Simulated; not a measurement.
# Ag2YIn, PBE0: a self-consistent calculation at fixed positions

Program: an electronic-structure code (development build), plane waves with its own PAW datasets. The cell matches entry 1509655 of the Crystallography Open Database, at 1.006 times its volume per atom.

## Input

Lengths are in Å, energies in eV and positions fractional. Keys for the starting density, mixing and convergence are left out.

```yaml
crystal:
  lattice:
    - [0.0, 3.463425, 3.463425]
    - [3.463425, 0.0, 3.463425]
    - [3.463425, 3.463425, 0.0]
  atoms:
    - { symbol: Ag, position: [0.25, 0.25, 0.25] }
    - { symbol: Ag, position: [0.75, 0.75, 0.75] }
    - { symbol: "Y", position: [0.5, 0.5, 0.5] }
    - { symbol: In, position: [0.0, 0.0, 0.0] }
kpoints:
  mp_grid: { grid: [3, 3, 3], shift: [0, 0, 0] }
magnetization:
  spin_polarized: false
scf:
  occupations: { method: fermi_dirac }
hamiltonian:
  pseudopotentials: { kind: paw }
  xc: pbe0
basis:
  ecutwfc: 420
```

## Result

The hybrid ran on the mesh above. Its free energy and density were then corrected to a 5×5×5 mesh, by adding the change that a PBE run showed between the two meshes.

- Free energy: -24639.9104 eV per cell, -6159.9776 eV per atom (its zero depends on the PAW datasets)
- Valence electrons: 62
- k-points at the start of the run: 4
- Spin: not polarised

Electrons near each atom are the smooth valence density's integral over a sphere (radii in Å: Ag 1.40, Y 1.40, In 1.40). The spheres may overlap, only waves up to 11 Å⁻¹ are summed, and the values aren't ionic charges.

| Atom | Electrons |
|---|---|
| Ag 1 | 18.17 |
| Ag 2 | 18.17 |
| Y 3 | 8.83 |
| In 4 | 11.49 |

Long-wave Fourier components of the smooth valence density, as the integral over the cell of the density times exp(-iG·r), in electrons:

| h k l | d, Å | Re | Im |
|---|---|---|---|
| 0 0 1 | 3.999 | 2.50 | 0.00 |
| 0 1 0 | 3.999 | 2.50 | 0.00 |
| 1 0 0 | 3.999 | 2.50 | 0.00 |
| 1 1 1 | 3.999 | 2.50 | 0.00 |
| 0 1 1 | 3.463 | -13.3 | 0.00 |
| 1 0 1 | 3.463 | -13.3 | 0.00 |
| 1 1 0 | 3.463 | -13.3 | 0.00 |
| 0 1 -1 | 2.449 | 31.3 | 0.00 |
| 1 0 -1 | 2.449 | 31.3 | 0.00 |
| 1 1 2 | 2.449 | 31.3 | 0.00 |
| 1 2 1 | 2.449 | 31.3 | 0.00 |
| 1 -1 0 | 2.449 | 31.3 | 0.00 |
| 2 1 1 | 2.449 | 31.3 | 0.00 |
| 0 1 2 | 2.088 | 1.92 | 0.00 |

This state isn't known to be the ground state.
